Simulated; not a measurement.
# Sr2Ni2O4, PBE: a self-consistent calculation at fixed positions

Program: an electronic-structure code (development build), plane waves with its own PAW datasets. The cell is strained, with displaced atoms. It was generated, and needn't be a real material.

## Input

Lengths are in Å, energies in eV and positions fractional. Keys for the starting density, mixing and convergence are left out.

```yaml
crystal:
  lattice:
    - [3.536693, 0.049566, 0.035447]
    - [1.655111, -8.245488, -0.018799]
    - [-0.038754, -0.017478, -3.978318]
  atoms:
    - { symbol: Sr, position: [0.370409, 0.351743, 0.702322] }
    - { symbol: Sr, position: [0.681307, 0.666576, 0.258219] }
    - { symbol: Ni, position: [0.130642, 0.875683, 0.754084] }
    - { symbol: Ni, position: [0.934154, 0.11096, 0.294626] }
    - { symbol: O, position: [0.945515, 0.080383, 0.757564] }
    - { symbol: O, position: [0.037597, 0.881269, 0.23731] }
    - { symbol: O, position: [0.194318, 0.630716, 0.789923] }
    - { symbol: O, position: [0.82035, 0.355941, 0.189875] }
kpoints:
  mp_grid: { grid: [5, 2, 5], shift: [0.5, 0.5, 0.0] }
magnetization:
  spin_polarized: false
scf:
  occupations: { method: fermi_dirac }
  lower_state_search: "off"
hamiltonian:
  pseudopotentials: { kind: paw }
  xc: pbe
basis:
  ecutwfc: 420
```

## Result

- Free energy: -21040.7253 eV per cell, -2630.0907 eV per atom (its zero depends on the PAW datasets)
- Energy extrapolated to zero smearing: -21040.6430 eV per cell
- Valence electrons: 80
- k-points at the start of the run: 25
- Spin: not polarised

Electrons near each atom are the smooth valence density's integral over a sphere (radii in Å: Sr 1.40, Ni 1.38, O 0.95). The spheres may overlap, only waves up to 11 Å⁻¹ are summed, and the values aren't ionic charges.

| Atom | Electrons |
|---|---|
| Sr 1 | 8.14 |
| Sr 2 | 8.16 |
| Ni 3 | 18.27 |
| Ni 4 | 17.91 |
| O 5 | 5.69 |
| O 6 | 5.65 |
| O 7 | 5.63 |
| O 8 | 5.59 |

Long-wave Fourier components of the smooth valence density, as its integral over the cell times exp(-iG·r), in electrons:

| h k l | d, Å | Re | Im |
|---|---|---|---|
| 0 1 0 | 8.268 | 17.5 | 2.44 |
| 0 2 0 | 4.134 | -0.68 | 1.46 |
| 0 0 1 | 3.978 | -2.03 | 0.47 |
| 0 1 1 | 3.596 | -14.8 | 3.03 |
| 0 1 -1 | 3.573 | 8.36 | 4.08 |
| 1 0 0 | 3.477 | 29.8 | -3.42 |
| 1 1 0 | 3.438 | 37.2 | -2.06 |
| 1 -1 0 | 3.014 | 11.7 | -1.99 |
| 1 2 0 | 2.939 | 21.9 | -3.40 |
| 0 2 1 | 2.878 | -17.9 | 5.13 |
| 0 2 -1 | 2.854 | 16.9 | 2.08 |
| 0 3 0 | 2.756 | -2.53 | -3.36 |
| 1 0 -1 | 2.645 | -26.1 | 3.27 |
| 1 1 -1 | 2.623 | 13.0 | -3.44 |

This state isn't known to be the ground state.
